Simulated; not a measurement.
# ErS2K, r2SCAN: a self-consistent calculation at fixed positions

Program: an electronic-structure code (development build), plane waves with its own PAW datasets. The cell is a known structure type with other elements put in, at an estimated volume. It was generated, and needn't be a real material.

## Input

Lengths are in Å, energies in eV and positions fractional. Keys for the starting density, mixing and convergence are left out.

```yaml
crystal:
  lattice:
    - [4.184439, 0.0, 0.0]
    - [-2.09222, 3.623837, 0.0]
    - [-2.09222, 1.207946, 7.02187]
  atoms:
    - { symbol: Er, position: [0.0, 0.0, 0.0] }
    - { symbol: S, position: [0.25741, 0.74259, 0.77223] }
    - { symbol: S, position: [0.74259, 0.25741, 0.22777] }
    - { symbol: K, position: [0.5, 0.5, 0.5] }
kpoints:
  mp_grid: { grid: [5, 5, 3], shift: [0.0, 0.0, 0.0] }
magnetization:
  spin_polarized: false
scf:
  occupations: { method: cold, width: 0.0752 }
hamiltonian:
  pseudopotentials: { kind: paw }
  xc: r2scan
basis:
  ecutwfc: 500
```

## Result

- Free energy: -15458.0312 eV per cell, -3864.5078 eV per atom (its zero depends on the PAW datasets)
- Energy extrapolated to zero smearing: -15458.0227 eV per cell
- Valence electrons: 43
- k-points at the start of the run: 24
- Spin: not polarised

Electrons near each atom are the smooth valence density's integral over a sphere (radii in Å: Er 1.40, S 1.32, K 1.40). The spheres may overlap, only waves up to 11 Å⁻¹ are summed, and the values aren't ionic charges.

| Atom | Electrons |
|---|---|
| Er 1 | 19.75 |
| S 2 | 5.31 |
| S 3 | 5.31 |
| K 4 | 7.89 |

Long-wave Fourier components of the smooth valence density, as its integral over the cell times exp(-iG·r), in electrons:

| h k l | d, Å | Re | Im |
|---|---|---|---|
| 0 0 1 | 7.022 | 13.5 | 0.00 |
| 0 1 0 | 3.571 | 9.77 | 0.00 |
| 1 0 0 | 3.571 | 9.77 | 0.00 |
| 1 -1 -1 | 3.571 | 9.77 | 0.00 |
| 0 0 2 | 3.511 | 15.0 | 0.00 |
| 0 1 1 | 3.427 | 14.7 | 0.00 |
| 1 -1 0 | 3.427 | 14.7 | 0.00 |
| 1 0 -1 | 3.427 | 14.7 | 0.00 |
| 0 1 -1 | 2.985 | 24.7 | 0.00 |
| 1 0 1 | 2.985 | 24.7 | 0.00 |
| 1 -1 -2 | 2.985 | 24.7 | 0.00 |
| 0 1 2 | 2.747 | 7.94 | 0.00 |
| 1 0 -2 | 2.747 | 7.94 | 0.00 |
| 1 -1 1 | 2.747 | 7.93 | 0.00 |

This state isn't known to be the ground state.
